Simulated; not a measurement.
# PdHgCl6Cs2, r2SCAN: a self-consistent calculation at fixed positions

Program: an electronic-structure code (development build), plane waves with its own PAW datasets. The cell is strained, with displaced atoms. It was generated, and needn't be a real material.

## Input

Lengths are in Å, energies in eV and positions fractional. Keys for the starting density, mixing and convergence are left out.

```yaml
crystal:
  lattice:
    - [-0.002201, 7.399753, -0.003403]
    - [7.359949, -0.002201, -0.013252]
    - [3.688568, 3.701265, -5.423556]
  atoms:
    - { symbol: Pd, position: [0.98316, 0.001902, 0.959753] }
    - { symbol: Hg, position: [0.492703, 0.480279, 0.997546] }
    - { symbol: Cl, position: [0.290443, 0.270503, 0.438273] }
    - { symbol: Cl, position: [0.745973, 0.70864, 0.561022] }
    - { symbol: Cs, position: [0.754194, 0.258935, 0.481308] }
    - { symbol: Cs, position: [0.259665, 0.751536, 0.494433] }
    - { symbol: Cl, position: [0.246783, 0.231519, 0.933076] }
    - { symbol: Cl, position: [0.223042, 0.781788, 0.971183] }
    - { symbol: Cl, position: [0.753507, 0.755609, 0.018129] }
    - { symbol: Cl, position: [0.794676, 0.198493, 0.981826] }
kpoints:
  mp_grid: { grid: [3, 3, 4], shift: [0.0, 0.0, 0.0] }
magnetization:
  spin_polarized: false
scf:
  occupations: { method: fermi_dirac }
  lower_state_search: "off"
hamiltonian:
  pseudopotentials: { kind: paw }
  xc: r2scan
basis:
  ecutwfc: 500
```

## Result

- Free energy: -38699.7519 eV per cell, -3869.9752 eV per atom (its zero depends on the PAW datasets)
- Energy extrapolated to zero smearing: -38699.7516 eV per cell
- Valence electrons: 98
- k-points at the start of the run: 19
- Spin: not polarised

Electrons near each atom are the smooth valence density's integral over a sphere (radii in Å: Pd 1.40, Hg 1.40, Cl 1.28, Cs 1.40). The spheres may overlap, only waves up to 11 Å⁻¹ are summed, and the values aren't ionic charges.

| Atom | Electrons |
|---|---|
| Pd 1 | 17.69 |
| Hg 2 | 18.51 |
| Cl 3 | 6.22 |
| Cl 4 | 6.21 |
| Cs 5 | 6.67 |
| Cs 6 | 6.67 |
| Cl 7 | 6.22 |
| Cl 8 | 6.23 |
| Cl 9 | 6.32 |
| Cl 10 | 6.52 |

Long-wave Fourier components of the smooth valence density, as its integral over the cell times exp(-iG·r), in electrons:

| h k l | d, Å | Re | Im |
|---|---|---|---|
| 1 0 1 | 6.112 | 1.80 | 5.60 |
| 1 0 0 | 6.107 | -0.57 | 0.89 |
| 0 1 1 | 6.098 | 2.29 | 2.55 |
| 0 1 0 | 6.077 | -0.02 | -2.21 |
| 0 0 1 | 5.415 | 31.3 | 6.56 |
| 1 -1 0 | 5.220 | 32.2 | -0.68 |
| 1 1 1 | 5.217 | 30.8 | 7.46 |
| 1 1 2 | 3.763 | 27.3 | 11.6 |
| 1 -1 -1 | 3.762 | 28.3 | -1.83 |
| 1 -1 1 | 3.755 | 28.3 | 6.70 |
| 1 1 0 | 3.751 | 27.6 | 3.18 |
| 2 0 1 | 3.700 | 26.8 | 3.83 |
| 0 2 1 | 3.680 | 28.3 | 3.98 |
| 0 1 2 | 3.246 | 7.97 | 6.11 |

This state isn't known to be the ground state.
